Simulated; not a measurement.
# CuSr7O8, PBE +U: a self-consistent calculation at fixed positions

Program: an electronic-structure code (development build), plane waves with its own PAW datasets. The cell is a crystal's, with a point defect. It was generated, and needn't be a real material.

## Input

Lengths are in Å, energies in eV and positions fractional. Keys for the starting density, mixing and convergence are left out.

```yaml
crystal:
  lattice:
    - [0.0, 5.17636771, 5.17636771]
    - [5.17636771, 0.0, 5.17636771]
    - [5.17636771, 5.17636771, 0.0]
  atoms:
    - { symbol: Cu, position: [0.0, 0.0, 0.0], spin: 1.0 }
    - { symbol: Sr, position: [0.0, 0.0, 0.5] }
    - { symbol: Sr, position: [0.0, 0.5, 0.0] }
    - { symbol: Sr, position: [0.0, 0.5, 0.5] }
    - { symbol: Sr, position: [0.5, 0.0, 0.0] }
    - { symbol: Sr, position: [0.5, 0.0, 0.5] }
    - { symbol: Sr, position: [0.5, 0.5, 0.0] }
    - { symbol: Sr, position: [0.5, 0.5, 0.5] }
    - { symbol: O, position: [0.25, 0.25, 0.25] }
    - { symbol: O, position: [0.256717806, 0.256717806, 0.743282194] }
    - { symbol: O, position: [0.256717806, 0.743282194, 0.256717806] }
    - { symbol: O, position: [0.256717806, 0.743282194, 0.743282194] }
    - { symbol: O, position: [0.743282194, 0.256717806, 0.256717806] }
    - { symbol: O, position: [0.743282194, 0.256717806, 0.743282194] }
    - { symbol: O, position: [0.743282194, 0.743282194, 0.256717806] }
    - { symbol: O, position: [0.75, 0.75, 0.75] }
kpoints:
  mp_grid: { grid: [3, 3, 3], shift: [0.0, 0.0, 0.0] }
magnetization:
  spin_polarized: true
scf:
  occupations: { method: fermi_dirac }
hamiltonian:
  pseudopotentials: { kind: paw }
  xc: pbe
  hubbard:
    projectors: all-electron-ortho-atomic
    sites: [{ species: Cu, l: d, u_eff: 6.81 }]
basis:
  ecutwfc: 420
```

## Result

- Free energy: -35991.0745 eV per cell, -2249.4422 eV per atom (its zero depends on the PAW datasets)
- Energy extrapolated to zero smearing: -35990.9564 eV per cell
- Valence electrons: 137
- k-points at the start of the run: 4
- Spin: collinear
- Total spin moment of the cell: about 0.6 μB

Electrons near each atom are the smooth valence density's integral over a sphere (radii in Å: Cu 1.40, Sr 1.40, O 0.95). The spheres may overlap, only waves up to 11 Å⁻¹ are summed, and the values aren't ionic charges. The spin moments are the program's own, from other spheres that don't overlap.

| Atom | Electrons | Spin moment, μB |
|---|---|---|
| Cu 1 | 17.92 | 0.05 |
| Sr 2 | 8.11 | 0.00 |
| Sr 3 | 8.11 | 0.00 |
| Sr 4 | 8.11 | 0.00 |
| Sr 5 | 8.11 | 0.00 |
| Sr 6 | 8.11 | 0.00 |
| Sr 7 | 8.11 | 0.00 |
| Sr 8 | 8.19 | 0.01 |
| O 9 | 5.62 | 0.00 |
| O 10 | 5.57 | 0.08 |
| O 11 | 5.57 | 0.08 |
| O 12 | 5.57 | 0.08 |
| O 13 | 5.57 | 0.08 |
| O 14 | 5.57 | 0.08 |
| O 15 | 5.57 | 0.08 |
| O 16 | 5.62 | 0.00 |

Eigenvalues of the Hubbard occupation matrices (spin up; spin down):

- Cu 1 3d: 0.99 0.99 1.00 1.00 1.00; 0.97 0.97 1.00 1.00 1.00

Long-wave Fourier components of the smooth valence density, as its integral over the cell times exp(-iG·r), in electrons:

| h k l | d, Å | Re | Im |
|---|---|---|---|
| 0 1 0 | 5.977 | 8.26 | 0.00 |
| 1 0 0 | 5.977 | 8.26 | 0.00 |
| 1 1 1 | 5.977 | 8.26 | 0.00 |
| 0 0 1 | 5.977 | 8.26 | 0.00 |
| 0 1 1 | 5.176 | 9.83 | 0.00 |
| 1 0 1 | 5.176 | 9.83 | 0.00 |
| 1 1 0 | 5.176 | 9.83 | 0.00 |
| 1 -1 0 | 3.660 | 10.1 | 0.00 |
| 1 2 1 | 3.660 | 10.1 | 0.00 |
| 2 1 1 | 3.660 | 10.1 | 0.00 |
| 0 1 -1 | 3.660 | 10.1 | 0.00 |
| 1 0 -1 | 3.660 | 10.1 | 0.00 |
| 1 1 2 | 3.660 | 10.1 | 0.00 |
| 0 2 1 | 3.122 | 10.3 | 0.00 |

This state isn't known to be the ground state.
